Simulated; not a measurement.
# DyRu2Si2, a composed functional: a self-consistent calculation at fixed positions

Program: an electronic-structure code (development build), plane waves with its own PAW datasets. The cell is strained, with displaced atoms. It was generated, and needn't be a real material.

## Input

Lengths are in Å, energies in eV and positions fractional. Keys for the starting density, mixing and convergence are left out.

```yaml
crystal:
  lattice:
    - [0.024581, 4.055046, -0.057535]
    - [4.25389, 0.024581, 0.113066]
    - [2.010597, 2.105273, -4.803389]
  atoms:
    - { symbol: Dy, position: [0.001378, 0.011275, 0.990923] }
    - { symbol: Ru, position: [0.75067, 0.242633, 0.502758] }
    - { symbol: Ru, position: [0.245427, 0.75541, 0.501007] }
    - { symbol: Si, position: [0.3446, 0.341553, 0.299909] }
    - { symbol: Si, position: [0.646897, 0.642877, 0.712127] }
kpoints:
  mp_grid: { grid: [5, 5, 4], shift: [0.0, 0.5, 0.5] }
magnetization:
  spin_polarized: false
scf:
  occupations: { method: fermi_dirac }
  lower_state_search: "off"
hamiltonian:
  pseudopotentials: { kind: paw }
  xc: { exchange: { slater: 0.63, b88: 0.37 }, correlation: lyp }
basis:
  ecutwfc: 420
```

## Result

- Free energy: -23198.7664 eV per cell, -4639.7533 eV per atom (its zero depends on the PAW datasets)
- Energy extrapolated to zero smearing: -23198.3484 eV per cell
- Valence electrons: 60
- k-points at the start of the run: 50
- Spin: not polarised

Electrons near each atom are the smooth valence density's integral over a sphere (radii in Å: Dy 1.40, Ru 1.40, Si 1.40). The spheres may overlap, only waves up to 11 Å⁻¹ are summed, and the values aren't ionic charges.

| Atom | Electrons |
|---|---|
| Dy 1 | 17.89 |
| Ru 2 | 15.67 |
| Ru 3 | 15.66 |
| Si 4 | 4.20 |
| Si 5 | 4.14 |

Long-wave Fourier components of the smooth valence density, as its integral over the cell times exp(-iG·r), in electrons:

| h k l | d, Å | Re | Im |
|---|---|---|---|
| 0 0 1 | 4.825 | -11.3 | 1.29 |
| 0 1 0 | 3.968 | 13.6 | -1.17 |
| 0 1 1 | 3.814 | 11.6 | -0.23 |
| 1 0 1 | 3.776 | 11.8 | 0.73 |
| 1 0 0 | 3.700 | 12.8 | -0.17 |
| 1 1 1 | 2.952 | -4.52 | -0.32 |
| 1 -1 0 | 2.914 | -4.47 | 0.60 |
| 0 1 -1 | 2.633 | 12.0 | -1.35 |
| 1 -1 1 | 2.560 | 27.1 | 1.25 |
| 1 0 2 | 2.555 | 12.7 | 1.11 |
| 1 1 0 | 2.537 | 26.8 | -0.61 |
| 0 1 2 | 2.501 | 12.5 | 0.43 |
| 1 1 2 | 2.500 | 26.5 | 0.28 |
| 1 0 -1 | 2.486 | 11.7 | -0.65 |

This state isn't known to be the ground state.
